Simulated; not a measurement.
# YPd2Si2, PBE: a self-consistent calculation at fixed positions

Program: an electronic-structure code (development build), plane waves with its own PAW datasets. The cell is strained, with displaced atoms. It was generated, and needn't be a real material.

## Input

Lengths are in Å, energies in eV and positions fractional. Keys for the starting density, mixing and convergence are left out.

```yaml
crystal:
  lattice:
    - [-0.028657, 4.14029, -0.023767]
    - [4.086473, -0.028657, 0.014795]
    - [2.011258, 2.084169, -4.977892]
  atoms:
    - { symbol: "Y", position: [0.980495, 0.004461, 0.033102] }
    - { symbol: Pd, position: [0.734572, 0.243456, 0.504578] }
    - { symbol: Pd, position: [0.21615, 0.728926, 0.520949] }
    - { symbol: Si, position: [0.364954, 0.345413, 0.237024] }
    - { symbol: Si, position: [0.627249, 0.582506, 0.751423] }
kpoints:
  mp_grid: { grid: [5, 5, 4], shift: [0.0, 0.0, 0.0] }
magnetization:
  spin_polarized: false
scf:
  occupations: { method: fermi_dirac }
  lower_state_search: "off"
hamiltonian:
  pseudopotentials: { kind: paw }
  xc: pbe
basis:
  ecutwfc: 420
```

## Result

- Free energy: -19070.2451 eV per cell, -3814.0490 eV per atom (its zero depends on the PAW datasets)
- Energy extrapolated to zero smearing: -19070.2034 eV per cell
- Valence electrons: 55
- k-points at the start of the run: 51
- Spin: not polarised

Electrons near each atom are the smooth valence density's integral over a sphere (radii in Å: Y 1.40, Pd 1.40, Si 1.40). The spheres may overlap, only waves up to 11 Å⁻¹ are summed, and the values aren't ionic charges.

| Atom | Electrons |
|---|---|
| Y 1 | 8.87 |
| Pd 2 | 17.66 |
| Pd 3 | 17.65 |
| Si 4 | 3.70 |
| Si 5 | 3.93 |

Long-wave Fourier components of the smooth valence density, as its integral over the cell times exp(-iG·r), in electrons:

| h k l | d, Å | Re | Im |
|---|---|---|---|
| 0 0 1 | 4.973 | -22.1 | 0.78 |
| 1 0 1 | 3.837 | 3.63 | -0.76 |
| 1 0 0 | 3.807 | 5.66 | 0.98 |
| 0 1 0 | 3.789 | 2.76 | -0.93 |
| 0 1 1 | 3.770 | 3.76 | -2.24 |
| 1 -1 0 | 2.929 | -15.9 | -1.25 |
| 1 1 1 | 2.888 | -15.5 | -3.63 |
| 1 0 2 | 2.602 | 4.01 | -1.19 |
| 0 1 -1 | 2.583 | 6.97 | 1.26 |
| 1 0 -1 | 2.574 | 2.73 | 0.86 |
| 0 1 2 | 2.566 | 5.74 | -1.68 |
| 1 -1 1 | 2.538 | 24.3 | -0.48 |
| 1 -1 -1 | 2.509 | 23.3 | 4.40 |
| 1 1 2 | 2.501 | 23.6 | 0.33 |

This state isn't known to be the ground state.
